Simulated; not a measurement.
# Cl, a composed functional: a self-consistent calculation at fixed positions

Program: an electronic-structure code (development build), plane waves with its own PAW datasets. The system is an isolated atom, molecule or cluster in a periodic box.

## Input

Lengths are in Å, energies in eV and positions fractional. Keys for the starting density, mixing and convergence are left out.

```yaml
crystal:
  lattice:
    - [11.223051, 0.0, 0.0]
    - [0.0, 8.354685, 0.0]
    - [0.0, 0.0, 10.269409]
  atoms:
    - { symbol: Cl, position: [0.810541, 0.647492, 0.19456] }
kpoints:
  mp_grid: { grid: [1, 1, 1], shift: [0.0, 0.0, 0.0] }
magnetization:
  spin_polarized: false
scf:
  occupations: { method: fermi_dirac }
  lower_state_search: "off"
hamiltonian:
  pseudopotentials: { kind: paw }
  xc:
    exchange: { pbe: { weight: 1.0, kappa: 1.046, mu: 0.1412 } }
    correlation: { pbe: { weight: 1.0, beta: 0.063 } }
basis:
  ecutwfc: 420
```

## Result

- Free energy: -1061.7708 eV per cell, -1061.7708 eV per atom (its zero depends on the PAW datasets)
- Energy extrapolated to zero smearing: -1061.6356 eV per cell
- Valence electrons: 7
- k-points at the start of the run: 1
- Spin: not polarised

Electrons near each atom are the smooth valence density's integral over a sphere (radii in Å: Cl 1.28). The spheres may overlap, only waves up to 11 Å⁻¹ are summed, and the values aren't ionic charges.

| Atom | Electrons |
|---|---|
| Cl 1 | 5.82 |

Long-wave Fourier components of the smooth valence density, as its integral over the cell times exp(-iG·r), in electrons:

| h k l | d, Å | Re | Im |
|---|---|---|---|
| 1 0 0 | 11.223 | 2.46 | 6.16 |
| 0 0 1 | 10.269 | 2.24 | -6.17 |
| 0 1 0 | 8.355 | -3.81 | 5.08 |
| 1 0 1 | 7.576 | 6.22 | -0.20 |
| 1 0 -1 | 7.576 | -4.64 | 4.14 |
| 1 1 0 | 6.702 | -5.82 | -1.57 |
| 1 -1 0 | 6.702 | 3.13 | -5.14 |
| 0 1 1 | 6.481 | 3.26 | 4.99 |
| 0 1 -1 | 6.481 | -5.70 | -1.74 |
| 1 1 1 | 5.612 | -3.25 | 4.63 |
| 1 1 -1 | 5.612 | -0.48 | -5.63 |
| 1 -1 1 | 5.612 | -3.54 | -4.41 |
| 1 -1 -1 | 5.612 | 5.54 | 1.11 |
| 2 0 0 | 5.612 | -4.10 | 3.90 |

This state isn't known to be the ground state.
